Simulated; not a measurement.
# Ga3Mn9C3, a composed functional: a self-consistent calculation at fixed positions

Program: an electronic-structure code (development build), plane waves with its own PAW datasets. The cell is a slab in vacuum. It was generated, and needn't be a real material.

## Input

Lengths are in Å, energies in eV and positions fractional. Keys for the starting density, mixing and convergence are left out.

```yaml
crystal:
  lattice:
    - [3.942788, 0.0, 0.0]
    - [0.027381, -3.923078, 0.0]
    - [0.0, 0.0, 26.89219966]
  atoms:
    - { symbol: Ga, position: [0.988747, 0.983447, 0.3175019] }
    - { symbol: Ga, position: [0.014998, 0.031249, 0.46159457] }
    - { symbol: Ga, position: [0.984872, 0.989179, 0.60246726] }
    - { symbol: Mn, position: [0.493436, 0.023243, 0.38915281] }
    - { symbol: Mn, position: [0.549051, 0.961934, 0.53523144] }
    - { symbol: Mn, position: [0.51099, 0.027695, 0.68095269] }
    - { symbol: Mn, position: [0.002682, 0.497103, 0.39269745] }
    - { symbol: Mn, position: [0.981858, 0.495241, 0.53633278] }
    - { symbol: Mn, position: [0.969552, 0.498131, 0.68392322] }
    - { symbol: Mn, position: [0.506333, 0.513621, 0.31607679] }
    - { symbol: Mn, position: [0.481809, 0.523468, 0.46844678] }
    - { symbol: Mn, position: [0.468777, 0.495161, 0.60971489] }
    - { symbol: C, position: [0.513395, 0.504208, 0.38663255] }
    - { symbol: C, position: [0.512598, 0.480708, 0.53672732] }
    - { symbol: C, position: [0.464596, 0.511176, 0.68325622] }
kpoints:
  mp_grid: { grid: [5, 5, 1], shift: [0.5, 0.0, 0.0] }
magnetization:
  spin_polarized: false
scf:
  occupations: { method: fermi_dirac, width: 0.0105 }
  lower_state_search: "off"
hamiltonian:
  pseudopotentials: { kind: paw }
  xc: { exchange: rpw86, correlation: vwn5 }
efield:
  axis: 3
  dipole_correction: true
  amplitude: -0.041
basis:
  ecutwfc: 420
```

## Result

- Free energy: -47865.3912 eV per cell, -3191.0261 eV per atom (its zero depends on the PAW datasets)
- Energy extrapolated to zero smearing: -47865.3837 eV per cell
- Valence electrons: 186
- k-points at the start of the run: 13
- Spin: not polarised

Electrons near each atom are the smooth valence density's integral over a sphere (radii in Å: Ga 1.40, Mn 1.40, C 1.06). The spheres may overlap, only waves up to 11 Å⁻¹ are summed, and the values aren't ionic charges.

| Atom | Electrons |
|---|---|
| Ga 1 | 11.96 |
| Ga 2 | 12.15 |
| Ga 3 | 12.15 |
| Mn 4 | 14.94 |
| Mn 5 | 15.08 |
| Mn 6 | 14.72 |
| Mn 7 | 14.92 |
| Mn 8 | 15.10 |
| Mn 9 | 14.66 |
| Mn 10 | 14.48 |
| Mn 11 | 14.95 |
| Mn 12 | 14.90 |
| C 13 | 4.19 |
| C 14 | 4.35 |
| C 15 | 4.05 |

Long-wave Fourier components of the smooth valence density, as its integral over the cell times exp(-iG·r), in electrons:

| h k l | d, Å | Re | Im |
|---|---|---|---|
| 0 0 1 | 26.892 | -133 | 2.70 |
| 0 0 2 | 13.446 | 27.2 | -1.47 |
| 0 0 3 | 8.964 | 36.4 | -1.63 |
| 0 0 4 | 6.723 | -22.5 | 0.74 |
| 0 0 5 | 5.378 | -18.3 | 6.08 |
| 0 0 6 | 4.482 | 24.0 | -13.4 |
| 1 0 0 | 3.943 | -13.2 | 4.79 |
| 0 1 0 | 3.923 | -14.5 | 0.41 |
| 1 0 1 | 3.901 | 6.82 | -4.03 |
| 1 0 -1 | 3.901 | 11.2 | -1.91 |
| 0 1 1 | 3.882 | 11.8 | -2.73 |
| 0 1 -1 | 3.882 | 8.31 | 1.35 |
| 0 0 7 | 3.842 | 6.09 | 13.9 |
| 1 0 2 | 3.783 | 2.76 | 1.19 |

This state isn't known to be the ground state.
